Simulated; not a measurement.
# Ba4H3NbI4, r2SCAN: a self-consistent calculation at fixed positions

Program: an electronic-structure code (development build), plane waves with its own PAW datasets. The cell is a crystal's, with a point defect. It was generated, and needn't be a real material.

## Input

Lengths are in Å, energies in eV and positions fractional. Keys for the starting density, mixing and convergence are left out.

```yaml
crystal:
  lattice:
    - [9.885322, 0.001233, -0.138945]
    - [0.000616, 5.031867, 0.060802]
    - [-0.113203, 0.099074, 8.18177]
  atoms:
    - { symbol: Ba, position: [0.011025, 0.480858, 0.220124] }
    - { symbol: Ba, position: [0.491944, 0.502212, 0.178948] }
    - { symbol: Ba, position: [0.208118, 0.026112, 0.773224] }
    - { symbol: Ba, position: [0.735847, 0.012745, 0.811966] }
    - { symbol: H, position: [0.003213, 0.061233, 0.026942] }
    - { symbol: H, position: [0.449662, 0.96547, 0.999637] }
    - { symbol: Nb, position: [0.285088, 0.472467, 0.986022] }
    - { symbol: H, position: [0.753138, 0.539288, 0.01425] }
    - { symbol: I, position: [0.012029, 0.520859, 0.7149] }
    - { symbol: I, position: [0.514792, 0.518318, 0.666361] }
    - { symbol: I, position: [0.235012, 0.06084, 0.290294] }
    - { symbol: I, position: [0.689216, 0.052646, 0.292677] }
kpoints:
  mp_grid: { grid: [2, 4, 3], shift: [0.0, 0.5, 0.5] }
magnetization:
  spin_polarized: false
scf:
  occupations: { method: cold, width: 0.043 }
  lower_state_search: "off"
hamiltonian:
  pseudopotentials: { kind: paw }
  xc: r2scan
basis:
  ecutwfc: 500
```

## Result

- Free energy: -58587.4852 eV per cell, -4882.2904 eV per atom (its zero depends on the PAW datasets)
- Energy extrapolated to zero smearing: -58587.4857 eV per cell
- Valence electrons: 124
- k-points at the start of the run: 12
- Spin: not polarised

Electrons near each atom are the smooth valence density's integral over a sphere (radii in Å: Ba 1.40, H 0.66, Nb 1.40, I 1.40). The spheres may overlap, only waves up to 11 Å⁻¹ are summed, and the values aren't ionic charges.

| Atom | Electrons |
|---|---|
| Ba 1 | 7.35 |
| Ba 2 | 7.52 |
| Ba 3 | 7.46 |
| Ba 4 | 7.27 |
| H 5 | 0.60 |
| H 6 | 0.57 |
| Nb 7 | 11.46 |
| H 8 | 0.60 |
| I 9 | 15.16 |
| I 10 | 15.11 |
| I 11 | 15.15 |
| I 12 | 15.16 |

Long-wave Fourier components of the smooth valence density, as its integral over the cell times exp(-iG·r), in electrons:

| h k l | d, Å | Re | Im |
|---|---|---|---|
| 1 0 0 | 9.883 | -5.65 | -12.8 |
| 0 0 1 | 8.178 | 5.14 | -0.57 |
| 1 0 -1 | 6.388 | 1.85 | -15.1 |
| 1 0 1 | 6.216 | 0.73 | -2.98 |
| 0 1 0 | 5.031 | -10.8 | -10.2 |
| 2 0 0 | 4.941 | -3.77 | -16.4 |
| 1 1 0 | 4.485 | -3.53 | 8.14 |
| 1 -1 0 | 4.482 | 2.92 | 7.78 |
| 0 1 1 | 4.332 | -16.8 | -27.6 |
| 2 0 -1 | 4.282 | -6.59 | -15.3 |
| 0 1 -1 | 4.239 | 4.94 | 26.3 |
| 2 0 1 | 4.178 | -14.1 | 32.3 |
| 0 0 2 | 4.089 | -44.8 | -3.57 |
| 1 -1 -1 | 3.988 | 2.59 | 6.46 |

This state isn't known to be the ground state.
